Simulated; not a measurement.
# Si2Co2Sm2, PBE +U: a self-consistent calculation at fixed positions

Program: an electronic-structure code (development build), plane waves with its own PAW datasets. The cell is a known structure type with other elements put in, at an estimated volume. It was generated, and needn't be a real material.

## Input

Lengths are in Å, energies in eV and positions fractional. Keys for the starting density, mixing and convergence are left out.

```yaml
crystal:
  lattice:
    - [4.16465858, 0.0, 0.0]
    - [0.0, 4.16465858, 0.0]
    - [0.0, 0.0, 6.65668406]
  atoms:
    - { symbol: Si, position: [0.25, 0.25, 0.175] }
    - { symbol: Si, position: [0.75, 0.75, 0.825] }
    - { symbol: Co, position: [0.75, 0.25, 0.0], spin: 3.0 }
    - { symbol: Co, position: [0.25, 0.75, 0.0], spin: -3.0 }
    - { symbol: Sm, position: [0.25, 0.25, 0.679], spin: 5.0 }
    - { symbol: Sm, position: [0.75, 0.75, 0.321], spin: -5.0 }
kpoints:
  mp_grid: { grid: [4, 4, 3], shift: [0.0, 0.0, 0.5] }
magnetization:
  spin_polarized: true
scf:
  occupations: { method: cold, width: 0.1614 }
hamiltonian:
  pseudopotentials: { kind: paw }
  xc: pbe
  hubbard:
    projectors: all-electron-ortho-atomic
    sites:
      - { species: Co, l: d, u_eff: 3.95 }
      - { species: Sm, l: f, u_eff: 2.34 }
basis:
  ecutwfc: 420
```

## Result

- Free energy: -28010.4338 eV per cell, -4668.4056 eV per atom (its zero depends on the PAW datasets)
- Energy extrapolated to zero smearing: -28010.4335 eV per cell
- Valence electrons: 74
- k-points at the start of the run: 26 (the crystal's symmetry wasn't imposed)
- Spin: collinear
- Total spin moment of the cell: about 0.0 μB

Electrons near each atom are the smooth valence density's integral over a sphere (radii in Å: Si 1.40, Co 1.39, Sm 1.40). The spheres may overlap, only waves up to 11 Å⁻¹ are summed, and the values aren't ionic charges. The spin moments are the program's own, from other spheres that don't overlap.

| Atom | Electrons | Spin moment, μB |
|---|---|---|
| Si 1 | 3.58 | 0.01 |
| Si 2 | 3.58 | -0.01 |
| Co 3 | 16.82 | 1.72 |
| Co 4 | 16.82 | -1.72 |
| Sm 5 | 13.84 | 5.58 |
| Sm 6 | 13.84 | -5.58 |

Long-wave Fourier components of the smooth valence density, as its integral over the cell times exp(-iG·r), in electrons:

| h k l | d, Å | Re | Im |
|---|---|---|---|
| 0 0 1 | 6.657 | 22.8 | 0.00 |
| 0 1 1 | 3.531 | 15.3 | 0.00 |
| 0 1 -1 | 3.531 | -15.3 | 0.00 |
| 1 0 1 | 3.531 | 15.3 | 0.00 |
| 1 0 -1 | 3.531 | -15.3 | 0.00 |
| 0 0 2 | 3.328 | 12.3 | 0.00 |
| 1 1 0 | 2.945 | 5.66 | 0.00 |
| 1 -1 0 | 2.945 | -5.66 | 0.00 |
| 1 1 1 | 2.693 | 29.8 | 0.00 |
| 1 1 -1 | 2.693 | 29.8 | 0.00 |
| 1 -1 1 | 2.693 | -29.8 | 0.00 |
| 1 -1 -1 | 2.693 | -29.8 | 0.00 |
| 0 1 2 | 2.600 | -12.7 | 0.00 |
| 0 1 -2 | 2.600 | 12.7 | 0.00 |

A later search on this cell and these settings reached a lower state, so the state above isn't the ground state. An open f shell has many self-consistent states, and a run often ends in a higher one.
